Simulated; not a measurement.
# Ta2Se4Pb2, PBE: a self-consistent calculation at fixed positions

Program: an electronic-structure code (development build), plane waves with its own PAW datasets. The cell is strained, with displaced atoms. It was generated, and needn't be a real material.

## Input

Lengths are in Å, energies in eV and positions fractional. Keys for the starting density, mixing and convergence are left out.

```yaml
crystal:
  lattice:
    - [5.065736, 2.904993, 0.012778]
    - [-1.713606, 2.948342, -0.000658]
    - [3.407932, -0.013198, 9.154844]
  atoms:
    - { symbol: Ta, position: [0.42417, 0.291098, 0.498298] }
    - { symbol: Ta, position: [0.934417, 0.755148, 0.490391] }
    - { symbol: Se, position: [0.33137, 0.642591, 0.304396] }
    - { symbol: Se, position: [0.832898, 0.186532, 0.321029] }
    - { symbol: Se, position: [0.157263, 0.846368, 0.686983] }
    - { symbol: Se, position: [0.656014, 0.348345, 0.688142] }
    - { symbol: Pb, position: [0.992138, 0.010291, 0.00432] }
    - { symbol: Pb, position: [0.496214, 0.530232, 0.005679] }
kpoints:
  mp_grid: { grid: [3, 5, 2], shift: [0.0, 0.0, 0.0] }
magnetization:
  spin_polarized: false
scf:
  occupations: { method: fermi_dirac }
  lower_state_search: "off"
hamiltonian:
  pseudopotentials: { kind: paw }
  xc: pbe
basis:
  ecutwfc: 420
```

## Result

- Free energy: -65558.0050 eV per cell, -8194.7506 eV per atom (its zero depends on the PAW datasets)
- Energy extrapolated to zero smearing: -65557.9516 eV per cell
- Valence electrons: 118
- k-points at the start of the run: 16
- Spin: not polarised

Electrons near each atom are the smooth valence density's integral over a sphere (radii in Å: Ta 1.40, Se 1.40, Pb 1.40). The spheres may overlap, only waves up to 11 Å⁻¹ are summed, and the values aren't ionic charges.

| Atom | Electrons |
|---|---|
| Ta 1 | 11.27 |
| Ta 2 | 11.33 |
| Se 3 | 15.28 |
| Se 4 | 15.35 |
| Se 5 | 15.21 |
| Se 6 | 15.16 |
| Pb 7 | 11.99 |
| Pb 8 | 12.02 |

Long-wave Fourier components of the smooth valence density, as the integral over the cell of the density times exp(-iG·r), in electrons:

| h k l | d, Å | Re | Im |
|---|---|---|---|
| 0 0 1 | 9.148 | -21.4 | -1.58 |
| 1 0 1 | 5.570 | -1.35 | -0.48 |
| 1 0 0 | 5.556 | 0.30 | -0.44 |
| 0 0 2 | 4.574 | 1.83 | -0.02 |
| 1 0 2 | 4.227 | -0.89 | 3.33 |
| 1 0 -1 | 4.209 | -0.62 | 0.09 |
| 0 1 -1 | 3.353 | 3.03 | -0.42 |
| 0 1 0 | 3.352 | -4.41 | -0.29 |
| 1 0 3 | 3.107 | 4.04 | -0.55 |
| 1 0 -2 | 3.095 | 2.80 | -0.43 |
| 0 0 3 | 3.049 | 42.7 | -3.06 |
| 0 1 -2 | 2.977 | -0.59 | 1.71 |
| 0 1 1 | 2.976 | 1.32 | 4.63 |
| 1 -1 1 | 2.952 | 49.9 | 15.3 |

This state isn't known to be the ground state.
